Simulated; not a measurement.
# O4TbBi2I, a composed functional +U: a self-consistent calculation at fixed positions

Program: an electronic-structure code (development build), plane waves with its own PAW datasets. The cell is a slab in vacuum. It was generated, and needn't be a real material.

## Input

Lengths are in Å, energies in eV and positions fractional. Keys for the starting density, mixing and convergence are left out.

```yaml
crystal:
  lattice:
    - [9.366832, 0.0, 0.0]
    - [-0.046668, -3.854389, 0.0]
    - [0.0, 0.0, 18.957975]
  atoms:
    - { symbol: O, position: [0.854766, 0.008967, 0.45872534] }
    - { symbol: O, position: [0.841903, 0.431658, 0.55073048] }
    - { symbol: O, position: [0.139532, 0.035527, 0.45158892] }
    - { symbol: O, position: [0.138952, 0.538079, 0.5396341] }
    - { symbol: Tb, position: [0.983767, 0.000903, 0.55163988] }
    - { symbol: Bi, position: [0.756627, 0.484103, 0.44836012] }
    - { symbol: Bi, position: [0.263104, 0.518281, 0.45460914] }
    - { symbol: I, position: [0.487201, 0.970862, 0.55129098] }
kpoints:
  mp_grid: { grid: [2, 5, 1], shift: [0.0, 0.0, 0.0] }
magnetization:
  spin_polarized: true
scf:
  occupations: { method: fermi_dirac, width: 0.0354 }
hamiltonian:
  pseudopotentials: { kind: paw }
  xc:
    exchange: { pbe: { weight: 1.0, kappa: 0.972, mu: 0.1923 } }
    correlation: pbe
  hubbard:
    projectors: all-electron-ortho-atomic
    sites: [{ species: Tb, l: f, u_eff: 4.59 }]
efield:
  axis: 3
  dipole_correction: true
basis:
  ecutwfc: 420
```

## Result

- Free energy: -44374.5973 eV per cell, -5546.8247 eV per atom (its zero depends on the PAW datasets)
- Energy extrapolated to zero smearing: -44374.5973 eV per cell
- Valence electrons: 90
- k-points at the start of the run: 6
- Spin: collinear
- Total spin moment of the cell: about 6.0 μB

Electrons near each atom are the smooth valence density's integral over a sphere (radii in Å: O 0.95, Tb 1.40, Bi 1.40, I 1.40). The spheres may overlap, only waves up to 11 Å⁻¹ are summed, and the values aren't ionic charges. The spin moments are the program's own, from other spheres that don't overlap.

| Atom | Electrons | Spin moment, μB |
|---|---|---|
| O 1 | 5.74 | -0.01 |
| O 2 | 5.68 | 0.00 |
| O 3 | 5.61 | -0.01 |
| O 4 | 5.70 | 0.00 |
| Tb 5 | 16.86 | 5.82 |
| Bi 6 | 12.83 | 0.00 |
| Bi 7 | 12.88 | 0.00 |
| I 8 | 15.06 | 0.00 |

Eigenvalues of the Hubbard occupation matrices (spin up; spin down):

- Tb 5 4f: 1.00 1.00 1.00 1.00 1.00 1.00 1.00; 0.01 0.01 0.01 0.01 0.01 0.04 1.00

Long-wave Fourier components of the smooth valence density, as its integral over the cell times exp(-iG·r), in electrons:

| h k l | d, Å | Re | Im |
|---|---|---|---|
| 0 0 1 | 18.958 | -84.6 | 2.52 |
| 0 0 2 | 9.479 | 69.6 | -4.67 |
| 1 0 0 | 9.366 | 15.3 | 0.96 |
| 1 0 1 | 8.397 | -14.9 | -0.38 |
| 1 0 -1 | 8.397 | -14.3 | -1.08 |
| 1 0 2 | 6.662 | 13.2 | -0.66 |
| 1 0 -2 | 6.662 | 12.0 | 0.86 |
| 0 0 3 | 6.319 | -48.2 | 6.14 |
| 1 0 3 | 5.239 | -10.2 | 1.93 |
| 1 0 -3 | 5.239 | -8.60 | -0.44 |
| 0 0 4 | 4.739 | 24.7 | -6.74 |
| 2 0 0 | 4.683 | 0.42 | 7.29 |
| 2 0 1 | 4.546 | -1.63 | 7.91 |
| 2 0 -1 | 4.546 | 1.01 | -21.5 |

This state isn't known to be the ground state. An open f shell has many self-consistent states, and a run often ends in a higher one.
